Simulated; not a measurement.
# HoBaFe2B5, PBE: a self-consistent calculation at fixed positions

Program: an electronic-structure code (development build), plane waves with its own PAW datasets. The cell is a known structure type with other elements put in, at an estimated volume. It was generated, and needn't be a real material.

## Input

Lengths are in Å, energies in eV and positions fractional. Keys for the starting density, mixing and convergence are left out.

```yaml
crystal:
  lattice:
    - [3.90331, 0.0, 0.0]
    - [0.0, 3.898755, 0.0]
    - [0.0, 0.0, 7.519514]
  atoms:
    - { symbol: Ho, position: [0.0, 0.0, 0.5] }
    - { symbol: Ba, position: [0.0, 0.0, 0.0] }
    - { symbol: Fe, position: [0.5, 0.5, 0.2634] }
    - { symbol: Fe, position: [0.5, 0.5, 0.7366] }
    - { symbol: B, position: [0.5, 0.5, 0.0] }
    - { symbol: B, position: [0.5, 0.0, 0.3153] }
    - { symbol: B, position: [0.5, 0.0, 0.6847] }
    - { symbol: B, position: [0.0, 0.5, 0.3121] }
    - { symbol: B, position: [0.0, 0.5, 0.6879] }
kpoints:
  mp_grid: { grid: [5, 5, 3], shift: [0.5, 0.5, 0.0] }
magnetization:
  spin_polarized: false
scf:
  occupations: { method: gaussian, width: 0.0634 }
  lower_state_search: "off"
hamiltonian:
  pseudopotentials: { kind: paw }
  xc: pbe
basis:
  ecutwfc: 420
```

## Result

- Free energy: -27004.2473 eV per cell, -3000.4719 eV per atom (its zero depends on the PAW datasets)
- Energy extrapolated to zero smearing: -27004.2242 eV per cell
- Valence electrons: 78
- k-points at the start of the run: 18
- Spin: not polarised

Electrons near each atom are the smooth valence density's integral over a sphere (radii in Å: Ho 1.40, Ba 1.40, Fe 1.40, B 1.15). The spheres may overlap, only waves up to 11 Å⁻¹ are summed, and the values aren't ionic charges.

| Atom | Electrons |
|---|---|
| Ho 1 | 19.47 |
| Ba 2 | 7.58 |
| Fe 3 | 16.62 |
| Fe 4 | 16.62 |
| B 5 | 2.77 |
| B 6 | 2.81 |
| B 7 | 2.81 |
| B 8 | 2.81 |
| B 9 | 2.81 |

Long-wave Fourier components of the smooth valence density, as its integral over the cell times exp(-iG·r), in electrons:

| h k l | d, Å | Re | Im |
|---|---|---|---|
| 0 0 1 | 7.519 | -15.1 | 0.00 |
| 1 0 0 | 3.903 | -6.93 | 0.00 |
| 0 1 0 | 3.899 | -6.94 | 0.00 |
| 0 0 2 | 3.760 | -7.99 | 0.00 |
| 1 0 1 | 3.464 | -10.0 | 0.00 |
| 1 0 -1 | 3.464 | -10.0 | 0.00 |
| 0 1 1 | 3.461 | -10.1 | 0.00 |
| 0 1 -1 | 3.461 | -10.1 | 0.00 |
| 1 1 0 | 2.758 | 33.9 | 0.00 |
| 1 -1 0 | 2.758 | 33.9 | 0.00 |
| 1 0 2 | 2.708 | 35.4 | 0.00 |
| 1 0 -2 | 2.708 | 35.4 | 0.00 |
| 0 1 2 | 2.706 | 35.5 | 0.00 |
| 0 1 -2 | 2.706 | 35.5 | 0.00 |

This state isn't known to be the ground state.
